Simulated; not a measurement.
# HfNi, PBE +U with spin-orbit coupling: a self-consistent calculation at fixed positions

Program: an electronic-structure code (development build), plane waves with its own PAW datasets. The cell is a known structure type with other elements put in, then strained and with its atoms displaced. It was generated, and needn't be a real material.

## Input

Lengths are in Å, energies in eV and positions fractional. Keys for the starting density, mixing and convergence are left out.

```yaml
crystal:
  lattice:
    - [3.076978, -0.067739, -0.118547]
    - [-0.067739, 3.113724, -0.040734]
    - [-0.118547, -0.040734, 3.027468]
  atoms:
    - { symbol: Hf, position: [0.001237, 0.046963, 0.006245] }
    - { symbol: Ni, position: [0.540986, 0.55422, 0.543178] }
kpoints:
  mp_grid: { grid: [6, 6, 6], shift: [0.0, 0.0, 0.5] }
magnetization:
  noncollinear: true
  spin_orbit: true
scf:
  occupations: { method: fermi_dirac }
hamiltonian:
  pseudopotentials: { kind: paw_fr }
  xc: pbe
  hubbard:
    projectors: all-electron-ortho-atomic
    sites: [{ species: Hf, l: d, u_eff: 6.56 }]
basis:
  ecutwfc: 420
```

## Result

- Free energy: -21573.3999 eV per cell, -10786.6999 eV per atom (its zero depends on the PAW datasets)
- Energy extrapolated to zero smearing: -21573.3775 eV per cell
- Valence electrons: 44
- k-points at the start of the run: 108
- Spin: spinor wavefunctions, with every site's spin moment under 0.01 μB

Electrons near each atom are the smooth valence density's integral over a sphere (radii in Å: Hf 1.40, Ni 1.38). The spheres may overlap, only waves up to 11 Å⁻¹ are summed, and the values aren't ionic charges.

| Atom | Electrons |
|---|---|
| Hf 1 | 24.20 |
| Ni 2 | 18.24 |

Eigenvalues of the Hubbard occupation matrices (spin and orbital together):

- Hf 1 5d: 0.22 0.22 0.23 0.23 0.34 0.34 0.37 0.37 0.41 0.41

Long-wave Fourier components of the smooth valence density, as its integral over the cell times exp(-iG·r), in electrons:

| h k l | d, Å | Re | Im |
|---|---|---|---|
| 0 1 0 | 3.111 | 3.86 | -0.50 |
| 1 0 0 | 3.068 | 4.22 | 3.42 |
| 0 0 1 | 3.020 | 4.18 | 3.03 |
| 1 0 -1 | 2.242 | 25.1 | 0.59 |
| 1 -1 0 | 2.235 | 24.5 | 4.82 |
| 0 1 -1 | 2.199 | 24.2 | -4.18 |
| 1 1 0 | 2.136 | 21.5 | -10.1 |
| 0 1 1 | 2.136 | 21.3 | -10.6 |
| 1 0 1 | 2.072 | 21.9 | -6.04 |
| 1 -1 -1 | 1.829 | 1.35 | 0.17 |
| 1 1 -1 | 1.809 | 1.41 | 0.24 |
| 1 -1 1 | 1.766 | 1.00 | 4.29 |
| 1 1 1 | 1.686 | 3.44 | 3.48 |
| 0 2 0 | 1.555 | 13.2 | -9.75 |

A later search on this cell and these settings reached a lower state, so the state above isn't the ground state.
